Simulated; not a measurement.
# Se16Ti4Zr4S, r2SCAN: a self-consistent calculation at fixed positions

Program: an electronic-structure code (development build), plane waves with its own PAW datasets. The cell is a crystal's, with a point defect. It was generated, and needn't be a real material.

## Input

Lengths are in Å, energies in eV and positions fractional. Keys for the starting density, mixing and convergence are left out.

```yaml
crystal:
  lattice:
    - [6.128779, 0.129007, -6.147451]
    - [0.054324, 7.489155, -0.099238]
    - [6.327036, -0.038689, 6.34251]
  atoms:
    - { symbol: Se, position: [0.467217, 0.998464, 0.779543] }
    - { symbol: Se, position: [0.462577, 0.493291, 0.793998] }
    - { symbol: Se, position: [0.961327, 0.999808, 0.290483] }
    - { symbol: Se, position: [0.959021, 0.495156, 0.290256] }
    - { symbol: Se, position: [0.038348, 0.005802, 0.70647] }
    - { symbol: Se, position: [0.039562, 0.510429, 0.714006] }
    - { symbol: Se, position: [0.545755, 0.998694, 0.212882] }
    - { symbol: Se, position: [0.53926, 0.508212, 0.213048] }
    - { symbol: Ti, position: [0.002517, 0.007711, 0.003386] }
    - { symbol: Ti, position: [0.000338, 0.49769, 0.001912] }
    - { symbol: Ti, position: [0.499857, 0.004879, 0.493518] }
    - { symbol: Ti, position: [0.505054, 0.505635, 0.504957] }
    - { symbol: Se, position: [0.210279, 0.250659, 0.043979] }
    - { symbol: Se, position: [0.208923, 0.739883, 0.036558] }
    - { symbol: Se, position: [0.707632, 0.248485, 0.549268] }
    - { symbol: Se, position: [0.715294, 0.746738, 0.535487] }
    - { symbol: Se, position: [0.284776, 0.252685, 0.461815] }
    - { symbol: Se, position: [0.291655, 0.753349, 0.4615] }
    - { symbol: Se, position: [0.794796, 0.254759, 0.962435] }
    - { symbol: Se, position: [0.790817, 0.743353, 0.957971] }
    - { symbol: Zr, position: [0.252587, 0.249317, 0.759773] }
    - { symbol: Zr, position: [0.249987, 0.753672, 0.74658] }
    - { symbol: Zr, position: [0.751579, 0.250525, 0.244911] }
    - { symbol: Zr, position: [0.757464, 0.749368, 0.248394] }
    - { symbol: S, position: [0.261272, 0.000317, 0.24312] }
kpoints:
  mp_grid: { grid: [2, 3, 2], shift: [0.5, 0.0, 0.5] }
magnetization:
  spin_polarized: false
scf:
  occupations: { method: fermi_dirac, width: 0.0488 }
  lower_state_search: "off"
hamiltonian:
  pseudopotentials: { kind: paw }
  xc: r2scan
total_charge: 1
basis:
  ecutwfc: 500
```

## Result

- Free energy: -115392.3369 eV per cell, -4615.6935 eV per atom (its zero depends on the PAW datasets)
- Energy extrapolated to zero smearing: -115392.2740 eV per cell
- Valence electrons: 357
- k-points at the start of the run: 6
- Spin: not polarised

Electrons near each atom are the smooth valence density's integral over a sphere (radii in Å: Se 1.40, Ti 1.40, Zr 1.40, S 1.32). The spheres may overlap, only waves up to 11 Å⁻¹ are summed, and the values aren't ionic charges.

| Atom | Electrons |
|---|---|
| Se 1 | 15.15 |
| Se 2 | 15.12 |
| Se 3 | 15.18 |
| Se 4 | 15.16 |
| Se 5 | 15.11 |
| Se 6 | 15.12 |
| Se 7 | 15.22 |
| Se 8 | 15.12 |
| Ti 9 | 10.70 |
| Ti 10 | 10.80 |
| Ti 11 | 10.76 |
| Ti 12 | 10.69 |
| Se 13 | 15.16 |
| Se 14 | 15.10 |
| Se 15 | 15.04 |
| Se 16 | 15.08 |
| Se 17 | 15.07 |
| Se 18 | 15.13 |
| Se 19 | 15.14 |
| Se 20 | 15.06 |
| Zr 21 | 10.03 |
| Zr 22 | 10.04 |
| Zr 23 | 10.04 |
| Zr 24 | 10.10 |
| S 25 | 5.10 |

Long-wave Fourier components of the smooth valence density, as its integral over the cell times exp(-iG·r), in electrons:

| h k l | d, Å | Re | Im |
|---|---|---|---|
| 0 0 1 | 8.959 | -0.02 | -5.06 |
| 1 0 0 | 8.678 | 1.23 | -3.75 |
| 0 1 0 | 7.487 | 3.09 | -0.25 |
| 1 0 -1 | 6.241 | 8.63 | 0.67 |
| 1 0 1 | 6.225 | 75.7 | -1.31 |
| 0 1 -1 | 5.769 | -4.16 | 3.08 |
| 1 1 0 | 5.753 | -1.32 | -5.58 |
| 0 1 1 | 5.721 | -2.97 | -6.70 |
| 1 -1 0 | 5.588 | -0.12 | -4.07 |
| 1 1 -1 | 4.859 | 6.29 | -1.56 |
| 1 1 1 | 4.823 | -6.07 | 1.66 |
| 1 -1 1 | 4.751 | -1.21 | 0.34 |
| 1 -1 -1 | 4.731 | 1.19 | 2.74 |
| 0 0 2 | 4.479 | -1.59 | -2.01 |

This state isn't known to be the ground state.
